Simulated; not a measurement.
# Pd2SmAl3, revPBE +U: a self-consistent calculation at fixed positions

Program: an electronic-structure code (development build), plane waves with its own PAW datasets. The cell is strained, with displaced atoms. It was generated, and needn't be a real material.

## Input

Lengths are in Å, energies in eV and positions fractional. Keys for the starting density, mixing and convergence are left out.

```yaml
crystal:
  lattice:
    - [2.794226, 4.868316, 0.155333]
    - [-2.580562, 4.744957, 0.100503]
    - [0.042539, 0.114597, 4.454862]
  atoms:
    - { symbol: Pd, position: [0.347666, 0.317532, 0.007077] }
    - { symbol: Pd, position: [0.616176, 0.734152, 0.937531] }
    - { symbol: Sm, position: [0.014698, 0.004355, 0.927807] }
    - { symbol: Al, position: [0.449546, 0.536861, 0.53097] }
    - { symbol: Al, position: [0.534009, 0.016157, 0.538156] }
    - { symbol: Al, position: [0.978114, 0.566894, 0.522689] }
kpoints:
  mp_grid: { grid: [4, 4, 4], shift: [0.0, 0.5, 0.0] }
magnetization:
  spin_polarized: false
scf:
  occupations: { method: fermi_dirac }
hamiltonian:
  pseudopotentials: { kind: paw }
  xc: revpbe
  hubbard:
    projectors: all-electron-ortho-atomic
    sites:
      - { species: Pd, l: d, u_eff: 1.15 }
      - { species: Sm, l: f, u_eff: 4.82 }
basis:
  ecutwfc: 420
```

## Result

- Free energy: -23823.8015 eV per cell, -3970.6336 eV per atom (its zero depends on the PAW datasets)
- Energy extrapolated to zero smearing: -23823.7325 eV per cell
- Valence electrons: 61
- k-points at the start of the run: 32
- Spin: not polarised

Electrons near each atom are the smooth valence density's integral over a sphere (radii in Å: Pd 1.40, Sm 1.40, Al 1.40). The spheres may overlap, only waves up to 11 Å⁻¹ are summed, and the values aren't ionic charges.

| Atom | Electrons |
|---|---|
| Pd 1 | 17.41 |
| Pd 2 | 17.56 |
| Sm 3 | 13.78 |
| Al 4 | 2.19 |
| Al 5 | 2.59 |
| Al 6 | 2.21 |

Eigenvalues of the Hubbard occupation matrices (for one spin):

- Pd 1 4d: 0.92 0.92 0.94 0.95 0.95
- Pd 2 4d: 0.91 0.93 0.94 0.94 0.95
- Sm 3 4f: 0.00 0.00 0.00 0.00 0.94 0.97 0.97

Long-wave Fourier components of the smooth valence density, as its integral over the cell times exp(-iG·r), in electrons:

| h k l | d, Å | Re | Im |
|---|---|---|---|
| 1 1 0 | 4.798 | -5.94 | 0.53 |
| 1 0 0 | 4.777 | -9.29 | -3.34 |
| 0 1 0 | 4.600 | 3.01 | 1.77 |
| 0 0 1 | 4.450 | 34.5 | 11.0 |
| 1 1 1 | 3.350 | 0.78 | 1.33 |
| 1 0 1 | 3.326 | -9.99 | -2.73 |
| 0 1 1 | 3.213 | -2.48 | 3.24 |
| 1 0 -1 | 3.190 | -3.39 | -3.89 |
| 0 1 -1 | 3.183 | 7.86 | -4.27 |
| 1 1 -1 | 3.182 | -8.67 | -1.46 |
| 2 1 0 | 2.803 | 29.4 | -0.61 |
| 1 2 0 | 2.696 | 27.1 | -5.46 |
| 1 -1 0 | 2.685 | 25.7 | 4.69 |
| 2 1 1 | 2.433 | 24.1 | 6.03 |

This state isn't known to be the ground state.
